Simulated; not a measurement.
# Li2CaF8Hf, r2SCAN: a self-consistent calculation at fixed positions

Program: an electronic-structure code (development build), plane waves with its own PAW datasets. The cell is disordered. It was generated, and needn't be a real material.

## Input

Lengths are in Å, energies in eV and positions fractional. Keys for the starting density, mixing and convergence are left out.

```yaml
crystal:
  lattice:
    - [5.878253, 0.275037, 0.32557]
    - [-1.120207, 4.68021, -0.073295]
    - [-0.340551, -0.66601, 5.273141]
  atoms:
    - { symbol: Li, position: [0.4191, 0.762327, 0.169889] }
    - { symbol: Ca, position: [0.839687, 0.313326, 0.504569] }
    - { symbol: F, position: [0.574532, 0.380232, 0.154566] }
    - { symbol: F, position: [0.14698, 0.015561, 0.152415] }
    - { symbol: F, position: [0.944887, 0.19421, 0.049613] }
    - { symbol: F, position: [0.296426, 0.308451, 0.037109] }
    - { symbol: F, position: [0.297477, 0.455824, 0.76165] }
    - { symbol: F, position: [0.654921, 0.07716, 0.984212] }
    - { symbol: F, position: [0.538691, 0.320746, 0.834589] }
    - { symbol: F, position: [0.287475, 0.395023, 0.436818] }
    - { symbol: Hf, position: [0.213376, 0.922314, 0.665513] }
    - { symbol: Li, position: [0.838228, 0.701561, 0.008099] }
kpoints:
  mp_grid: { grid: [3, 4, 4], shift: [0.5, 0.5, 0.5] }
magnetization:
  spin_polarized: false
scf:
  occupations: { method: gaussian, width: 0.023 }
  lower_state_search: "off"
hamiltonian:
  pseudopotentials: { kind: paw }
  xc: r2scan
basis:
  ecutwfc: 500
```

## Result

- Free energy: -24422.8666 eV per cell, -2035.2389 eV per atom (its zero depends on the PAW datasets)
- Energy extrapolated to zero smearing: -24422.8652 eV per cell
- Valence electrons: 98
- k-points at the start of the run: 24
- Spin: not polarised

Electrons near each atom are the smooth valence density's integral over a sphere (radii in Å: Li 1.40, Ca 1.40, F 0.96, Hf 1.40). The spheres may overlap, only waves up to 11 Å⁻¹ are summed, and the values aren't ionic charges.

| Atom | Electrons |
|---|---|
| Li 1 | 2.71 |
| Ca 2 | 8.32 |
| F 3 | 6.81 |
| F 4 | 6.73 |
| F 5 | 6.72 |
| F 6 | 6.76 |
| F 7 | 6.76 |
| F 8 | 6.73 |
| F 9 | 6.82 |
| F 10 | 6.70 |
| Hf 11 | 23.44 |
| Li 12 | 2.64 |

Long-wave Fourier components of the smooth valence density, as its integral over the cell times exp(-iG·r), in electrons:

| h k l | d, Å | Re | Im |
|---|---|---|---|
| 1 0 0 | 5.785 | -2.49 | -26.1 |
| 0 0 1 | 5.282 | 8.65 | 13.1 |
| 0 1 0 | 4.689 | 8.72 | -23.5 |
| 1 -1 0 | 4.039 | 4.74 | -16.1 |
| 1 0 -1 | 3.978 | -23.1 | 12.2 |
| 1 0 1 | 3.828 | 6.73 | 10.3 |
| 0 1 -1 | 3.751 | 9.83 | -19.1 |
| 1 -1 1 | 3.344 | 21.2 | -2.86 |
| 1 1 0 | 3.344 | 23.0 | -3.02 |
| 0 1 1 | 3.305 | -5.24 | -3.59 |
| 1 -1 -1 | 3.088 | -2.28 | 12.0 |
| 1 1 -1 | 2.982 | -2.38 | 5.04 |
| 2 0 0 | 2.892 | -22.0 | -4.69 |
| 2 -1 0 | 2.703 | -12.9 | -12.4 |

This state isn't known to be the ground state.
